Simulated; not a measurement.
# Nb4Fe4S8, a composed functional +U: a self-consistent calculation at fixed positions

Program: an electronic-structure code (development build), plane waves with its own PAW datasets. The cell is a known structure type with other elements put in, at an estimated volume. It was generated, and needn't be a real material.

## Input

Lengths are in Å, energies in eV and positions fractional. Keys for the starting density, mixing and convergence are left out.

```yaml
crystal:
  lattice:
    - [7.196012, 0.0, 0.0]
    - [0.0, 6.575604, 0.0]
    - [0.0, 0.0, 5.670879]
  atoms:
    - { symbol: Nb, position: [0.7981, 0.5, 0.0] }
    - { symbol: Nb, position: [0.7019, 0.5, 0.5] }
    - { symbol: Nb, position: [0.2019, 0.5, 0.0] }
    - { symbol: Nb, position: [0.2981, 0.5, 0.5] }
    - { symbol: Fe, position: [0.0, 0.3836, 0.6465] }
    - { symbol: Fe, position: [0.5, 0.6164, 0.1465] }
    - { symbol: Fe, position: [0.0, 0.6164, 0.3535] }
    - { symbol: Fe, position: [0.5, 0.3836, 0.8535] }
    - { symbol: S, position: [0.75, 0.1808, 0.75] }
    - { symbol: S, position: [0.75, 0.8192, 0.25] }
    - { symbol: S, position: [0.25, 0.8192, 0.25] }
    - { symbol: S, position: [0.25, 0.1808, 0.75] }
    - { symbol: S, position: [0.0, 0.7257, 0.7508] }
    - { symbol: S, position: [0.5, 0.2743, 0.2508] }
    - { symbol: S, position: [0.0, 0.2743, 0.2492] }
    - { symbol: S, position: [0.5, 0.7257, 0.7492] }
kpoints:
  mp_grid: { grid: [3, 3, 3], shift: [0.0, 0.0, 0.5] }
magnetization:
  spin_polarized: false
scf:
  occupations: { method: fermi_dirac }
  lower_state_search: "off"
hamiltonian:
  pseudopotentials: { kind: paw }
  xc: { exchange: r2scan, correlation: pbe }
  hubbard:
    projectors: all-electron-ortho-atomic
    sites:
      - { species: Fe, l: d, u_eff: 1.75 }
      - { species: Nb, l: d, u_eff: 1.42 }
basis:
  ecutwfc: 500
```

## Result

- Free energy: -43434.3516 eV per cell, -2714.6470 eV per atom (its zero depends on the PAW datasets)
- Energy extrapolated to zero smearing: -43434.1632 eV per cell
- Valence electrons: 164
- k-points at the start of the run: 8
- Spin: not polarised

Electrons near each atom are the smooth valence density's integral over a sphere (radii in Å: Nb 1.40, Fe 1.40, S 1.32). The spheres may overlap, only waves up to 11 Å⁻¹ are summed, and the values aren't ionic charges.

| Atom | Electrons |
|---|---|
| Nb 1 | 11.72 |
| Nb 2 | 11.72 |
| Nb 3 | 11.72 |
| Nb 4 | 11.72 |
| Fe 5 | 16.71 |
| Fe 6 | 16.71 |
| Fe 7 | 16.71 |
| Fe 8 | 16.71 |
| S 9 | 5.47 |
| S 10 | 5.47 |
| S 11 | 5.47 |
| S 12 | 5.47 |
| S 13 | 5.51 |
| S 14 | 5.51 |
| S 15 | 5.51 |
| S 16 | 5.51 |

Eigenvalues of the Hubbard occupation matrices (for one spin):

- Nb 1 4d: 0.28 0.35 0.42 0.53 0.54
- Nb 2 4d: 0.28 0.35 0.42 0.53 0.54
- Nb 3 4d: 0.28 0.35 0.42 0.53 0.54
- Nb 4 4d: 0.28 0.35 0.42 0.53 0.54
- Fe 5 3d: 0.52 0.65 0.73 0.75 0.83
- Fe 6 3d: 0.52 0.65 0.73 0.75 0.83
- Fe 7 3d: 0.52 0.65 0.73 0.75 0.83
- Fe 8 3d: 0.52 0.65 0.73 0.75 0.83

Long-wave Fourier components of the smooth valence density, as its integral over the cell times exp(-iG·r), in electrons:

| h k l | d, Å | Re | Im |
|---|---|---|---|
| 0 1 0 | 6.576 | -82.8 | 0.00 |
| 1 0 1 | 4.454 | -21.6 | 0.00 |
| 1 0 -1 | 4.454 | -21.6 | 0.00 |
| 0 1 1 | 4.295 | 27.5 | 0.00 |
| 0 1 -1 | 4.295 | -27.5 | 0.00 |
| 1 1 1 | 3.688 | 13.2 | 0.00 |
| 1 1 -1 | 3.688 | 13.2 | 0.00 |
| 1 -1 1 | 3.688 | 13.2 | 0.00 |
| 1 -1 -1 | 3.688 | 13.2 | 0.00 |
| 2 0 0 | 3.598 | 23.6 | 0.00 |
| 0 2 0 | 3.288 | 16.4 | 0.00 |
| 2 1 0 | 3.156 | -18.4 | 0.00 |
| 2 -1 0 | 3.156 | -18.4 | 0.00 |
| 0 2 1 | 2.844 | -25.6 | 0.00 |

This state isn't known to be the ground state.
